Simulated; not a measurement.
# Se2Sc2, r2SCAN: a self-consistent calculation at fixed positions

Program: an electronic-structure code (development build), plane waves with its own PAW datasets. The cell is a known structure type with other elements put in, at an estimated volume, with no exact symmetry. It was generated, and needn't be a real material.

## Input

Lengths are in Å, energies in eV and positions fractional. Keys for the starting density, mixing and convergence are left out.

```yaml
crystal:
  lattice:
    - [-2.6482522, -0.01238155, 2.64770921]
    - [2.62850523, 0.04629834, 2.62796224]
    - [0.0586809, 5.41865692, 0.03391678]
  atoms:
    - { symbol: Se, position: [0.006111, 0.049319, 0.488953] }
    - { symbol: Se, position: [0.518021, 0.578345, 0.982673] }
    - { symbol: Sc, position: [0.96267, 0.030972, 0.023198] }
    - { symbol: Sc, position: [0.532024, 0.494937, 0.492246] }
kpoints:
  mp_grid: { grid: [5, 5, 4], shift: [0.5, 0.5, 0.0] }
magnetization:
  spin_polarized: false
scf:
  occupations: { method: fermi_dirac, width: 0.0103 }
  lower_state_search: "off"
hamiltonian:
  pseudopotentials: { kind: paw }
  xc: r2scan
basis:
  ecutwfc: 500
```

## Result

- Free energy: -15243.8164 eV per cell, -3810.9541 eV per atom (its zero depends on the PAW datasets)
- Energy extrapolated to zero smearing: -15243.8160 eV per cell
- Valence electrons: 54
- k-points at the start of the run: 51
- Spin: not polarised

Electrons near each atom are the smooth valence density's integral over a sphere (radii in Å: Se 1.40, Sc 1.40). The spheres may overlap, only waves up to 11 Å⁻¹ are summed, and the values aren't ionic charges.

| Atom | Electrons |
|---|---|
| Se 1 | 15.48 |
| Se 2 | 15.46 |
| Sc 3 | 9.80 |
| Sc 4 | 9.76 |

Long-wave Fourier components of the smooth valence density, as the integral over the cell of the density times exp(-iG·r), in electrons:

| h k l | d, Å | Re | Im |
|---|---|---|---|
| 0 0 1 | 5.417 | -0.13 | -1.21 |
| 1 0 0 | 3.745 | 0.01 | 4.21 |
| 0 1 0 | 3.716 | 0.75 | 0.38 |
| 0 1 1 | 3.100 | -8.61 | 5.23 |
| 1 0 -1 | 3.090 | -9.67 | 4.51 |
| 1 0 1 | 3.071 | -9.41 | -0.71 |
| 0 1 -1 | 3.030 | -6.52 | 9.99 |
| 0 0 2 | 2.709 | 31.3 | 2.48 |
| 1 -1 0 | 2.638 | 29.5 | 7.39 |
| 1 1 0 | 2.638 | 28.8 | -9.77 |
| 1 -1 -1 | 2.393 | -0.74 | 4.83 |
| 1 1 1 | 2.384 | -0.78 | -1.78 |
| 1 1 -1 | 2.360 | -1.42 | -0.23 |
| 1 -1 1 | 2.351 | -0.64 | 3.51 |

This state isn't known to be the ground state.
